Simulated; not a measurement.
# P10Ce2, PBE +U: a self-consistent calculation at fixed positions

Program: an electronic-structure code (development build), plane waves with its own PAW datasets. The cell is a known structure type with other elements put in, then strained and with its atoms displaced. It was generated, and needn't be a real material.

## Input

Lengths are in Å, energies in eV and positions fractional. Keys for the starting density, mixing and convergence are left out.

```yaml
crystal:
  lattice:
    - [5.110878, 0.00051, 0.000733]
    - [0.000978, 9.81391, -0.006385]
    - [-1.212225, -0.003664, 5.444071]
  atoms:
    - { symbol: P, position: [0.25319, 0.241363, 0.894607] }
    - { symbol: P, position: [0.708784, 0.737734, 0.110343] }
    - { symbol: P, position: [0.376112, 0.57864, 0.03491] }
    - { symbol: P, position: [0.57899, 0.088826, 0.951287] }
    - { symbol: P, position: [0.614758, 0.411748, 0.929406] }
    - { symbol: P, position: [0.361164, 0.92484, 0.025751] }
    - { symbol: P, position: [0.309825, 0.531052, 0.425405] }
    - { symbol: P, position: [0.714565, 0.021541, 0.584935] }
    - { symbol: P, position: [0.692738, 0.480864, 0.578238] }
    - { symbol: P, position: [0.281836, 0.975733, 0.421384] }
    - { symbol: Ce, position: [0.01017, 0.234683, 0.347726] }
    - { symbol: Ce, position: [0.964902, 0.728009, 0.642173] }
kpoints:
  mp_grid: { grid: [4, 2, 4], shift: [0.5, 0.0, 0.5] }
magnetization:
  spin_polarized: false
scf:
  occupations: { method: gaussian, width: 0.0961 }
hamiltonian:
  pseudopotentials: { kind: paw }
  xc: pbe
  hubbard: { projectors: atomic, sites: [{ species: Ce, l: f, u_eff: 3.22 }] }
basis:
  ecutwfc: 420
```

## Result

- Free energy: -20709.4451 eV per cell, -1725.7871 eV per atom (its zero depends on the PAW datasets)
- Energy extrapolated to zero smearing: -20709.4069 eV per cell
- Valence electrons: 74
- k-points at the start of the run: 16
- Spin: not polarised

Electrons near each atom are the smooth valence density's integral over a sphere (radii in Å: P 1.39, Ce 1.40). The spheres may overlap, only waves up to 11 Å⁻¹ are summed, and the values aren't ionic charges.

| Atom | Electrons |
|---|---|
| P 1 | 4.51 |
| P 2 | 4.42 |
| P 3 | 4.70 |
| P 4 | 4.88 |
| P 5 | 4.67 |
| P 6 | 4.66 |
| P 7 | 4.78 |
| P 8 | 4.48 |
| P 9 | 4.95 |
| P 10 | 4.52 |
| Ce 11 | 9.21 |
| Ce 12 | 9.23 |

Eigenvalues of the Hubbard occupation matrices (for one spin):

- Ce 11 4f: 0.01 0.01 0.01 0.01 0.02 0.03 0.47
- Ce 12 4f: 0.01 0.01 0.01 0.01 0.02 0.03 0.46

Long-wave Fourier components of the smooth valence density, as its integral over the cell times exp(-iG·r), in electrons:

| h k l | d, Å | Re | Im |
|---|---|---|---|
| 0 1 0 | 9.814 | -0.47 | -0.20 |
| 0 0 1 | 5.444 | -3.66 | 1.06 |
| 1 0 0 | 4.989 | 1.05 | 0.07 |
| 0 2 0 | 4.907 | -2.43 | -5.11 |
| 0 1 -1 | 4.763 | 5.87 | 0.40 |
| 0 1 1 | 4.758 | -4.91 | -2.31 |
| 1 -1 0 | 4.447 | 2.98 | -1.10 |
| 1 1 0 | 4.447 | -1.93 | -1.74 |
| 1 0 -1 | 4.155 | -8.81 | -0.93 |
| 1 1 -1 | 3.828 | 9.71 | 1.13 |
| 1 -1 -1 | 3.825 | -11.6 | 0.20 |
| 0 2 -1 | 3.647 | -0.38 | 0.45 |
| 0 2 1 | 3.643 | -0.73 | 2.10 |
| 1 -2 0 | 3.498 | -16.3 | 0.57 |

This state isn't known to be the ground state.
